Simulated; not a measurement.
# PaNa3F8, PBE: a self-consistent calculation at fixed positions

Program: an electronic-structure code (development build), plane waves with its own PAW datasets. The cell matches entry 4337364 of the Crystallography Open Database, at 1.046 times its volume per atom.

## Input

Lengths are in Å, energies in eV and positions fractional. Keys for the starting density, mixing and convergence are left out.

```yaml
crystal:
  lattice:
    - [0.0, 5.523931, 0.0]
    - [5.523931, 0.0, 0.0]
    - [2.761965, 2.761965, -5.506267]
  atoms:
    - { symbol: Pa, position: [0.0, 0.0, 0.0] }
    - { symbol: Na, position: [0.25, 0.75, 0.5] }
    - { symbol: Na, position: [0.75, 0.25, 0.5] }
    - { symbol: Na, position: [0.5, 0.5, 0.0] }
    - { symbol: F, position: [0.35021, 0.35021, 0.76618] }
    - { symbol: F, position: [0.35021, 0.88361, 0.76618] }
    - { symbol: F, position: [0.88361, 0.88361, 0.76618] }
    - { symbol: F, position: [0.88361, 0.35021, 0.76618] }
    - { symbol: F, position: [0.64979, 0.11639, 0.23382] }
    - { symbol: F, position: [0.64979, 0.64979, 0.23382] }
    - { symbol: F, position: [0.11639, 0.64979, 0.23382] }
    - { symbol: F, position: [0.11639, 0.11639, 0.23382] }
kpoints:
  mp_grid: { grid: [4, 4, 3], shift: [0.0, 0.0, 0.5] }
magnetization:
  spin_polarized: false
scf:
  occupations: { method: methfessel_paxton, width: 0.073 }
  lower_state_search: "off"
hamiltonian:
  pseudopotentials: { kind: paw }
  xc: pbe
basis:
  ecutwfc: 420
```

## Result

- Free energy: -24591.9935 eV per cell, -2049.3328 eV per atom (its zero depends on the PAW datasets)
- Energy extrapolated to zero smearing: -24591.9935 eV per cell
- Valence electrons: 96
- k-points at the start of the run: 17
- Spin: not polarised

Electrons near each atom are the smooth valence density's integral over a sphere (radii in Å: Pa 1.40, Na 1.40, F 0.96). The spheres may overlap, only waves up to 11 Å⁻¹ are summed, and the values aren't ionic charges.

| Atom | Electrons |
|---|---|
| Pa 1 | 9.72 |
| Na 2 | 8.28 |
| Na 3 | 8.28 |
| Na 4 | 8.27 |
| F 5 | 6.72 |
| F 6 | 6.72 |
| F 7 | 6.72 |
| F 8 | 6.72 |
| F 9 | 6.72 |
| F 10 | 6.72 |
| F 11 | 6.72 |
| F 12 | 6.72 |

Long-wave Fourier components of the smooth valence density, as its integral over the cell times exp(-iG·r), in electrons:

| h k l | d, Å | Re | Im |
|---|---|---|---|
| 0 0 1 | 5.506 | 6.39 | 0.00 |
| 0 1 0 | 4.938 | 4.58 | 0.00 |
| 0 1 1 | 4.938 | 4.58 | 0.00 |
| 1 0 0 | 4.938 | 4.58 | 0.00 |
| 1 0 1 | 4.938 | 4.58 | 0.00 |
| 1 1 1 | 3.906 | -0.11 | 0.00 |
| 1 -1 0 | 3.906 | -0.11 | 0.00 |
| 1 1 0 | 3.186 | 25.7 | 0.00 |
| 1 1 2 | 3.186 | 25.7 | 0.00 |
| 1 -1 1 | 3.186 | 25.7 | 0.00 |
| 1 -1 -1 | 3.186 | 25.7 | 0.00 |
| 0 1 -1 | 3.057 | -4.72 | 0.00 |
| 1 0 -1 | 3.057 | -4.72 | 0.00 |
| 0 1 2 | 3.057 | -4.72 | 0.00 |

This state isn't known to be the ground state.
